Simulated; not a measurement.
# Sn2Ni2Re2, PBE: a self-consistent calculation at fixed positions

Program: an electronic-structure code (development build), plane waves with its own PAW datasets. The cell is a known structure type with other elements put in, then strained and with its atoms displaced. It was generated, and needn't be a real material.

## Input

Lengths are in Å, energies in eV and positions fractional. Keys for the starting density, mixing and convergence are left out.

```yaml
crystal:
  lattice:
    - [2.095363, 3.623847, 0.053023]
    - [-2.122129, 3.6393, 0.017901]
    - [0.044397, 0.051762, 5.448191]
  atoms:
    - { symbol: Sn, position: [0.303524, 0.344204, 0.243138] }
    - { symbol: Sn, position: [0.664661, 0.672202, 0.741443] }
    - { symbol: Ni, position: [0.328234, 0.357237, 0.780055] }
    - { symbol: Ni, position: [0.63952, 0.674177, 0.249283] }
    - { symbol: Re, position: [0.030195, 0.990539, 0.996947] }
    - { symbol: Re, position: [0.007372, 0.979759, 0.483528] }
kpoints:
  mp_grid: { grid: [5, 5, 4], shift: [0.0, 0.0, 0.0] }
magnetization:
  spin_polarized: false
scf:
  occupations: { method: fermi_dirac, width: 0.014 }
  lower_state_search: "off"
hamiltonian:
  pseudopotentials: { kind: paw }
  xc: pbe
basis:
  ecutwfc: 420
```

## Result

- Free energy: -45461.1880 eV per cell, -7576.8647 eV per atom (its zero depends on the PAW datasets)
- Energy extrapolated to zero smearing: -45461.1869 eV per cell
- Valence electrons: 94
- k-points at the start of the run: 51
- Spin: not polarised

Electrons near each atom are the smooth valence density's integral over a sphere (radii in Å: Sn 1.40, Ni 1.38, Re 1.40). The spheres may overlap, only waves up to 11 Å⁻¹ are summed, and the values aren't ionic charges.

| Atom | Electrons |
|---|---|
| Sn 1 | 12.92 |
| Sn 2 | 12.83 |
| Ni 3 | 18.23 |
| Ni 4 | 18.25 |
| Re 5 | 13.92 |
| Re 6 | 13.85 |

Long-wave Fourier components of the smooth valence density, as its integral over the cell times exp(-iG·r), in electrons:

| h k l | d, Å | Re | Im |
|---|---|---|---|
| 0 0 1 | 5.447 | 3.09 | -1.35 |
| 0 1 0 | 3.659 | -6.10 | 3.97 |
| 1 0 0 | 3.635 | -4.88 | -4.82 |
| 1 1 0 | 3.631 | -2.57 | -1.04 |
| 1 0 1 | 3.057 | 6.30 | -3.97 |
| 1 1 1 | 3.049 | -12.4 | 1.18 |
| 0 1 -1 | 3.044 | -10.3 | -1.11 |
| 0 1 1 | 3.031 | 7.22 | -5.33 |
| 1 1 -1 | 2.995 | 10.3 | 1.22 |
| 1 0 -1 | 2.990 | -8.86 | -4.35 |
| 0 0 2 | 2.723 | -25.4 | 5.07 |
| 1 0 2 | 2.205 | 31.7 | -0.32 |
| 1 1 2 | 2.199 | 21.5 | 1.14 |
| 0 1 -2 | 2.189 | 24.9 | -0.45 |

This state isn't known to be the ground state.
